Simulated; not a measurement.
# Si2Ru2Tb, PBE: a self-consistent calculation at fixed positions

Program: an electronic-structure code (development build), plane waves with its own PAW datasets. The cell is a known structure type with other elements put in, then strained and with its atoms displaced. It was generated, and needn't be a real material.

## Input

Lengths are in Å, energies in eV and positions fractional. Keys for the starting density, mixing and convergence are left out.

```yaml
crystal:
  lattice:
    - [0.022191, 4.234888, -0.002608]
    - [4.245397, 0.022191, -0.002159]
    - [2.136285, 2.131549, -4.838523]
  atoms:
    - { symbol: Si, position: [0.354961, 0.381159, 0.23269] }
    - { symbol: Si, position: [0.552852, 0.580488, 0.768818] }
    - { symbol: Ru, position: [0.767048, 0.217688, 0.5362] }
    - { symbol: Ru, position: [0.261387, 0.774634, 0.481401] }
    - { symbol: Tb, position: [0.980779, 0.937465, 0.042131] }
kpoints:
  mp_grid: { grid: [5, 5, 4], shift: [0.0, 0.5, 0.5] }
magnetization:
  spin_polarized: false
scf:
  occupations: { method: cold, width: 0.2715 }
  lower_state_search: "off"
hamiltonian:
  pseudopotentials: { kind: paw }
  xc: pbe
basis:
  ecutwfc: 420
```

## Result

- Free energy: -22970.2130 eV per cell, -4594.0426 eV per atom (its zero depends on the PAW datasets)
- Energy extrapolated to zero smearing: -22970.0953 eV per cell
- Valence electrons: 59
- k-points at the start of the run: 50
- Spin: not polarised

Electrons near each atom are the smooth valence density's integral over a sphere (radii in Å: Si 1.40, Ru 1.40, Tb 1.40). The spheres may overlap, only waves up to 11 Å⁻¹ are summed, and the values aren't ionic charges.

| Atom | Electrons |
|---|---|
| Si 1 | 3.87 |
| Si 2 | 3.88 |
| Ru 3 | 15.26 |
| Ru 4 | 15.30 |
| Tb 5 | 16.88 |

Long-wave Fourier components of the smooth valence density, as its integral over the cell times exp(-iG·r), in electrons:

| h k l | d, Å | Re | Im |
|---|---|---|---|
| 0 0 1 | 4.836 | -10.4 | -2.58 |
| 0 1 1 | 3.889 | 11.0 | 1.49 |
| 0 1 0 | 3.886 | 13.9 | 5.02 |
| 1 0 1 | 3.881 | 6.79 | -2.06 |
| 1 0 0 | 3.877 | 11.1 | 0.72 |
| 1 1 1 | 3.014 | -6.00 | 6.17 |
| 1 -1 0 | 2.982 | -5.51 | -0.58 |
| 0 1 2 | 2.569 | 8.20 | -1.05 |
| 1 0 2 | 2.567 | 15.8 | -4.96 |
| 0 1 -1 | 2.566 | 3.01 | 5.87 |
| 1 0 -1 | 2.564 | 12.5 | 3.91 |
| 1 1 2 | 2.560 | 25.9 | -3.05 |
| 1 1 0 | 2.556 | 25.2 | 4.02 |
| 1 -1 1 | 2.539 | 23.6 | -7.65 |

This state isn't known to be the ground state.
